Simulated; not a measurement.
# Sb4I4Se4, PBE: a self-consistent calculation at fixed positions

Program: an electronic-structure code (development build), plane waves with its own PAW datasets. The cell is a crystal's, with a point defect. It was generated, and needn't be a real material.

## Input

Lengths are in Å, energies in eV and positions fractional. Keys for the starting density, mixing and convergence are left out.

```yaml
crystal:
  lattice:
    - [8.648556, -0.000418, -0.001236]
    - [-0.000198, 4.108331, -0.000509]
    - [-0.00148, -0.001285, 10.357833]
  atoms:
    - { symbol: Sb, position: [0.120449, 0.253979, 0.1323] }
    - { symbol: Sb, position: [0.36432, 0.730321, 0.643357] }
    - { symbol: Sb, position: [0.616136, 0.284317, 0.372677] }
    - { symbol: Sb, position: [0.857983, 0.705522, 0.872214] }
    - { symbol: I, position: [0.814419, 0.328984, 0.025146] }
    - { symbol: Se, position: [0.672056, 0.846352, 0.535707] }
    - { symbol: Se, position: [0.343756, 0.220451, 0.467068] }
    - { symbol: Se, position: [0.137314, 0.770235, 0.966646] }
    - { symbol: I, position: [0.52202, 0.180686, 0.845384] }
    - { symbol: I, position: [0.994664, 0.788296, 0.328947] }
    - { symbol: I, position: [0.047299, 0.221538, 0.670377] }
    - { symbol: Se, position: [0.53078, 0.749616, 0.158767] }
kpoints:
  mp_grid: { grid: [2, 5, 2], shift: [0.5, 0.5, 0.0] }
magnetization:
  spin_polarized: false
scf:
  occupations: { method: fermi_dirac }
  lower_state_search: "off"
hamiltonian:
  pseudopotentials: { kind: paw }
  xc: pbe
basis:
  ecutwfc: 420
```

## Result

- Free energy: -77863.1452 eV per cell, -6488.5954 eV per atom (its zero depends on the PAW datasets)
- Energy extrapolated to zero smearing: -77863.0812 eV per cell
- Valence electrons: 192
- k-points at the start of the run: 10
- Spin: not polarised

Electrons near each atom are the smooth valence density's integral over a sphere (radii in Å: Sb 1.40, I 1.40, Se 1.40). The spheres may overlap, only waves up to 11 Å⁻¹ are summed, and the values aren't ionic charges.

| Atom | Electrons |
|---|---|
| Sb 1 | 12.94 |
| Sb 2 | 12.84 |
| Sb 3 | 13.00 |
| Sb 4 | 13.37 |
| I 5 | 15.42 |
| Se 6 | 14.98 |
| Se 7 | 15.00 |
| Se 8 | 15.06 |
| I 9 | 15.06 |
| I 10 | 15.06 |
| I 11 | 15.05 |
| Se 12 | 14.74 |

Long-wave Fourier components of the smooth valence density, as its integral over the cell times exp(-iG·r), in electrons:

| h k l | d, Å | Re | Im |
|---|---|---|---|
| 0 0 1 | 10.358 | 3.59 | 1.92 |
| 1 0 0 | 8.649 | 0.11 | 4.82 |
| 1 0 -1 | 6.640 | 19.5 | 7.99 |
| 1 0 1 | 6.638 | 27.6 | 7.17 |
| 0 0 2 | 5.179 | 20.1 | 1.54 |
| 1 0 -2 | 4.444 | 15.5 | 5.33 |
| 1 0 2 | 4.443 | -20.5 | 4.50 |
| 2 0 0 | 4.324 | 23.2 | -17.5 |
| 0 1 0 | 4.108 | 8.91 | 0.79 |
| 2 0 -1 | 3.991 | 19.5 | 0.42 |
| 2 0 1 | 3.990 | -14.4 | -10.8 |
| 0 1 -1 | 3.819 | -13.6 | 0.31 |
| 0 1 1 | 3.819 | -11.6 | 9.62 |
| 1 -1 0 | 3.711 | -0.07 | -8.67 |

This state isn't known to be the ground state.
